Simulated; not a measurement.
# Ir2Mn6N2, a composed functional: a self-consistent calculation at fixed positions

Program: an electronic-structure code (development build), plane waves with its own PAW datasets. The cell is strained, with displaced atoms. It was generated, and needn't be a real material.

## Input

Lengths are in Å, energies in eV and positions fractional. Keys for the starting density, mixing and convergence are left out.

```yaml
crystal:
  lattice:
    - [4.007809, 0.082347, -3.973761]
    - [0.0426, 3.96682, -0.039746]
    - [4.037969, 0.002854, 4.003922]
  atoms:
    - { symbol: Ir, position: [0.946735, 0.993498, 0.989604] }
    - { symbol: Ir, position: [0.48002, 0.914973, 0.478482] }
    - { symbol: Mn, position: [0.239085, 0.550078, 0.738767] }
    - { symbol: Mn, position: [0.787474, 0.528063, 0.27044] }
    - { symbol: Mn, position: [0.981644, 0.952406, 0.485899] }
    - { symbol: Mn, position: [0.501137, 0.025239, 0.015116] }
    - { symbol: Mn, position: [0.246977, 0.450113, 0.24227] }
    - { symbol: Mn, position: [0.741019, 0.462964, 0.759894] }
    - { symbol: "N", position: [0.054862, 0.499763, 0.47001] }
    - { symbol: "N", position: [0.474486, 0.442748, 0.989428] }
kpoints:
  mp_grid: { grid: [3, 5, 3], shift: [0.0, 0.5, 0.0] }
magnetization:
  spin_polarized: false
scf:
  occupations: { method: gaussian, width: 0.0249 }
  lower_state_search: "off"
hamiltonian:
  pseudopotentials: { kind: paw }
  xc: { exchange: { pbe: 0.85, b88: 0.15 }, correlation: pbesol }
basis:
  ecutwfc: 420
```

## Result

- Free energy: -48105.7815 eV per cell, -4810.5782 eV per atom (its zero depends on the PAW datasets)
- Energy extrapolated to zero smearing: -48105.7792 eV per cell
- Valence electrons: 134
- k-points at the start of the run: 23
- Spin: not polarised

Electrons near each atom are the smooth valence density's integral over a sphere (radii in Å: Ir 1.40, Mn 1.40, N 1.02). The spheres may overlap, only waves up to 11 Å⁻¹ are summed, and the values aren't ionic charges.

| Atom | Electrons |
|---|---|
| Ir 1 | 15.85 |
| Ir 2 | 15.85 |
| Mn 3 | 14.98 |
| Mn 4 | 14.90 |
| Mn 5 | 14.97 |
| Mn 6 | 15.33 |
| Mn 7 | 15.51 |
| Mn 8 | 14.62 |
| N 9 | 5.32 |
| N 10 | 5.18 |

Long-wave Fourier components of the smooth valence density, as its integral over the cell times exp(-iG·r), in electrons:

| h k l | d, Å | Re | Im |
|---|---|---|---|
| 0 0 1 | 5.686 | -1.03 | -3.93 |
| 1 0 0 | 5.642 | 2.55 | 2.02 |
| 1 0 1 | 4.022 | -8.82 | 3.24 |
| 1 0 -1 | 3.988 | -6.85 | 5.84 |
| 0 1 0 | 3.966 | -7.49 | 6.44 |
| 1 1 0 | 3.290 | -1.74 | 7.08 |
| 0 1 1 | 3.254 | 1.60 | -14.0 |
| 0 1 -1 | 3.251 | 4.42 | -10.1 |
| 1 -1 0 | 3.201 | -2.95 | 3.08 |
| 1 1 1 | 2.855 | 2.96 | 22.9 |
| 0 0 2 | 2.843 | 4.53 | 6.69 |
| 1 1 -1 | 2.841 | 3.14 | -7.44 |
| 2 0 0 | 2.821 | 2.68 | 10.9 |
| 1 -1 1 | 2.794 | 4.45 | -7.08 |

This state isn't known to be the ground state.
